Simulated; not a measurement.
# Er4Se8Ag4, PBE: a self-consistent calculation at fixed positions

Program: an electronic-structure code (development build), plane waves with its own PAW datasets. The cell is strained, with displaced atoms. It was generated, and needn't be a real material.

## Input

Lengths are in Å, energies in eV and positions fractional. Keys for the starting density, mixing and convergence are left out.

```yaml
crystal:
  lattice:
    - [6.846426, 0.009422, 0.00552]
    - [0.018913, 13.726591, 0.008106]
    - [0.00335, 0.002451, 4.136281]
  atoms:
    - { symbol: Er, position: [0.326137, 0.137738, 0.258661] }
    - { symbol: Er, position: [0.187373, 0.878022, 0.74865] }
    - { symbol: Er, position: [0.795754, 0.370754, 0.762451] }
    - { symbol: Er, position: [0.732324, 0.642457, 0.251522] }
    - { symbol: Se, position: [0.486559, 0.021289, 0.740091] }
    - { symbol: Se, position: [0.03559, 0.971269, 0.19439] }
    - { symbol: Se, position: [0.9702, 0.475906, 0.27787] }
    - { symbol: Se, position: [0.531626, 0.53071, 0.717182] }
    - { symbol: Se, position: [0.118191, 0.226351, 0.752229] }
    - { symbol: Se, position: [0.424368, 0.77339, 0.263521] }
    - { symbol: Se, position: [0.562694, 0.258921, 0.250599] }
    - { symbol: Se, position: [0.915778, 0.724924, 0.776778] }
    - { symbol: Ag, position: [0.282005, 0.394331, 0.02186] }
    - { symbol: Ag, position: [0.199568, 0.621387, 0.5112] }
    - { symbol: Ag, position: [0.820351, 0.124922, 0.001619] }
    - { symbol: Ag, position: [0.723888, 0.890434, 0.478106] }
kpoints:
  mp_grid: { grid: [3, 2, 4], shift: [0.0, 0.5, 0.0] }
magnetization:
  spin_polarized: false
scf:
  occupations: { method: fermi_dirac }
  lower_state_search: "off"
hamiltonian:
  pseudopotentials: { kind: paw }
  xc: pbe
basis:
  ecutwfc: 420
```

## Result

- Free energy: -122474.1251 eV per cell, -7654.6328 eV per atom (its zero depends on the PAW datasets)
- Energy extrapolated to zero smearing: -122473.0012 eV per cell
- Valence electrons: 292
- k-points at the start of the run: 12
- Spin: not polarised

Electrons near each atom are the smooth valence density's integral over a sphere (radii in Å: Er 1.40, Se 1.40, Ag 1.40). The spheres may overlap, only waves up to 11 Å⁻¹ are summed, and the values aren't ionic charges.

| Atom | Electrons |
|---|---|
| Er 1 | 20.23 |
| Er 2 | 20.08 |
| Er 3 | 19.95 |
| Er 4 | 20.09 |
| Se 5 | 15.08 |
| Se 6 | 15.22 |
| Se 7 | 15.15 |
| Se 8 | 15.05 |
| Se 9 | 15.09 |
| Se 10 | 15.02 |
| Se 11 | 15.26 |
| Se 12 | 15.19 |
| Ag 13 | 17.91 |
| Ag 14 | 17.95 |
| Ag 15 | 17.94 |
| Ag 16 | 17.96 |

Long-wave Fourier components of the smooth valence density, as the integral over the cell of the density times exp(-iG·r), in electrons:

| h k l | d, Å | Re | Im |
|---|---|---|---|
| 0 1 0 | 13.726 | 1.97 | 0.98 |
| 0 2 0 | 6.863 | -0.58 | -2.99 |
| 1 0 0 | 6.846 | 4.96 | -0.39 |
| 1 1 0 | 6.133 | -8.78 | -6.83 |
| 1 -1 0 | 6.120 | 2.59 | -21.1 |
| 1 2 0 | 4.854 | 5.59 | 10.4 |
| 1 -2 0 | 4.840 | 2.02 | -11.0 |
| 0 3 0 | 4.575 | -1.99 | 4.95 |
| 0 0 1 | 4.136 | 0.07 | -2.74 |
| 0 1 1 | 3.962 | 4.13 | -38.7 |
| 0 1 -1 | 3.959 | 4.93 | -37.0 |
| 1 3 0 | 3.809 | 9.68 | 21.6 |
| 1 -3 0 | 3.799 | -0.23 | 19.9 |
| 0 2 1 | 3.545 | -33.5 | 9.19 |

This state isn't known to be the ground state. Spin polarisation was switched off, and a magnetic state may lie much lower.
